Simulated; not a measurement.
# O6PtNa2H6, PBE: a self-consistent calculation at fixed positions

Program: an electronic-structure code (development build), plane waves with its own PAW datasets. The cell is disordered. It was generated, and needn't be a real material.

## Input

Lengths are in Å, energies in eV and positions fractional. Keys for the starting density, mixing and convergence are left out.

```yaml
crystal:
  lattice:
    - [5.236482, 1.384719, 0.36431]
    - [-0.775164, 4.567974, 0.476737]
    - [-0.104478, -0.294146, 6.228019]
  atoms:
    - { symbol: O, position: [0.350682, 0.082219, 0.565665] }
    - { symbol: O, position: [0.673781, 0.315955, 0.107573] }
    - { symbol: O, position: [0.492958, 0.690955, 0.603934] }
    - { symbol: O, position: [0.838621, 0.863444, 0.829223] }
    - { symbol: O, position: [0.567048, 0.586819, 0.315577] }
    - { symbol: O, position: [0.410674, 0.076748, 0.17617] }
    - { symbol: Pt, position: [0.838665, 0.372521, 0.742297] }
    - { symbol: Na, position: [0.933535, 0.892562, 0.408885] }
    - { symbol: Na, position: [0.265174, 0.624157, 0.985311] }
    - { symbol: H, position: [0.118641, 0.005274, 0.733673] }
    - { symbol: H, position: [0.950003, 0.35596, 0.197859] }
    - { symbol: H, position: [0.859301, 0.035429, 0.044358] }
    - { symbol: H, position: [0.118451, 0.147653, 0.106325] }
    - { symbol: H, position: [0.150055, 0.398965, 0.458124] }
    - { symbol: H, position: [0.53666, 0.952041, 0.815994] }
kpoints:
  mp_grid: { grid: [4, 4, 3], shift: [0.0, 0.5, 0.0] }
magnetization:
  spin_polarized: false
scf:
  occupations: { method: fermi_dirac }
  lower_state_search: "off"
hamiltonian:
  pseudopotentials: { kind: paw }
  xc: pbe
basis:
  ecutwfc: 420
```

## Result

- Free energy: -18971.7829 eV per cell, -1264.7855 eV per atom (its zero depends on the PAW datasets)
- Energy extrapolated to zero smearing: -18971.6922 eV per cell
- Valence electrons: 78
- k-points at the start of the run: 24
- Spin: not polarised

Electrons near each atom are the smooth valence density's integral over a sphere (radii in Å: O 0.95, Pt 1.40, Na 1.40, H 0.66). The spheres may overlap, only waves up to 11 Å⁻¹ are summed, and the values aren't ionic charges.

| Atom | Electrons |
|---|---|
| O 1 | 5.25 |
| O 2 | 5.32 |
| O 3 | 5.28 |
| O 4 | 5.40 |
| O 5 | 5.23 |
| O 6 | 5.26 |
| Pt 7 | 16.55 |
| Na 8 | 8.22 |
| Na 9 | 8.23 |
| H 10 | 0.46 |
| H 11 | 0.49 |
| H 12 | 0.46 |
| H 13 | 0.52 |
| H 14 | 0.45 |
| H 15 | 0.39 |

Long-wave Fourier components of the smooth valence density, as its integral over the cell times exp(-iG·r), in electrons:

| h k l | d, Å | Re | Im |
|---|---|---|---|
| 0 0 1 | 6.222 | -0.70 | 8.81 |
| 1 0 0 | 5.400 | -1.27 | 11.6 |
| 0 1 0 | 4.629 | -3.76 | -0.14 |
| 1 0 1 | 4.147 | -8.94 | 7.79 |
| 1 0 -1 | 4.013 | 8.24 | -11.8 |
| 0 1 1 | 3.816 | -4.17 | -10.3 |
| 1 1 0 | 3.691 | 9.84 | -8.49 |
| 0 1 -1 | 3.619 | -9.03 | 2.82 |
| 1 -1 0 | 3.361 | -3.98 | -3.79 |
| 1 1 1 | 3.272 | 14.7 | 6.84 |
| 0 0 2 | 3.111 | -4.90 | -2.77 |
| 1 1 -1 | 3.085 | -4.03 | 8.67 |
| 1 -1 -1 | 2.982 | -7.53 | 13.7 |
| 1 -1 1 | 2.933 | -16.6 | -6.61 |

This state isn't known to be the ground state.
